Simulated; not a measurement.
# Rb2NaCrF6, PBE: a self-consistent calculation at fixed positions

Program: an electronic-structure code (development build), plane waves with its own PAW datasets. The cell is strained, with displaced atoms. It was generated, and needn't be a real material.

## Input

Lengths are in Å, energies in eV and positions fractional. Keys for the starting density, mixing and convergence are left out.

```yaml
crystal:
  lattice:
    - [0.038721, 4.344583, 4.221103]
    - [4.413402, -0.004461, 4.264285]
    - [4.469756, 4.444119, -0.060815]
  atoms:
    - { symbol: Rb, position: [0.254514, 0.247764, 0.25844] }
    - { symbol: Rb, position: [0.748972, 0.74318, 0.74987] }
    - { symbol: Na, position: [0.4963, 0.503589, 0.496095] }
    - { symbol: Cr, position: [0.004334, 0.998201, 0.004793] }
    - { symbol: F, position: [0.770703, 0.228267, 0.219969] }
    - { symbol: F, position: [0.230435, 0.769523, 0.240597] }
    - { symbol: F, position: [0.229431, 0.760208, 0.782295] }
    - { symbol: F, position: [0.775333, 0.233836, 0.778918] }
    - { symbol: F, position: [0.222611, 0.223792, 0.772542] }
    - { symbol: F, position: [0.774433, 0.762726, 0.228009] }
kpoints:
  mp_grid: { grid: [4, 4, 4], shift: [0.0, 0.0, 0.5] }
magnetization:
  spin_polarized: false
scf:
  occupations: { method: fermi_dirac }
  lower_state_search: "off"
hamiltonian:
  pseudopotentials: { kind: paw }
  xc: pbe
basis:
  ecutwfc: 420
```

## Result

- Free energy: -16258.5641 eV per cell, -1625.8564 eV per atom (its zero depends on the PAW datasets)
- Energy extrapolated to zero smearing: -16258.3584 eV per cell
- Valence electrons: 83
- k-points at the start of the run: 32
- Spin: not polarised

Electrons near each atom are the smooth valence density's integral over a sphere (radii in Å: Rb 1.40, Na 1.40, Cr 1.40, F 0.96). The spheres may overlap, only waves up to 11 Å⁻¹ are summed, and the values aren't ionic charges.

| Atom | Electrons |
|---|---|
| Rb 1 | 7.45 |
| Rb 2 | 7.45 |
| Na 3 | 8.31 |
| Cr 4 | 13.75 |
| F 5 | 6.69 |
| F 6 | 6.69 |
| F 7 | 6.68 |
| F 8 | 6.68 |
| F 9 | 6.71 |
| F 10 | 6.69 |

Long-wave Fourier components of the smooth valence density, as the integral over the cell of the density times exp(-iG·r), in electrons:

| h k l | d, Å | Re | Im |
|---|---|---|---|
| 0 0 1 | 5.120 | 9.49 | -0.66 |
| 0 1 0 | 5.035 | 8.02 | 0.44 |
| 1 1 1 | 5.024 | 10.6 | -0.71 |
| 1 0 0 | 4.968 | 9.23 | -0.50 |
| 0 1 1 | 4.421 | 19.8 | -0.98 |
| 1 0 1 | 4.395 | 19.7 | 1.15 |
| 1 1 0 | 4.272 | 19.8 | -0.92 |
| 1 1 2 | 3.151 | 15.0 | 1.28 |
| 0 1 -1 | 3.101 | 14.2 | -0.01 |
| 1 -1 0 | 3.084 | 14.1 | -0.27 |
| 1 0 -1 | 3.078 | 14.6 | 0.45 |
| 1 2 1 | 3.067 | 14.2 | -2.96 |
| 2 1 1 | 3.027 | 14.3 | 0.32 |
| 0 1 2 | 2.681 | 0.72 | -0.83 |

This state isn't known to be the ground state. Spin polarisation was switched off, and a magnetic state may lie much lower.
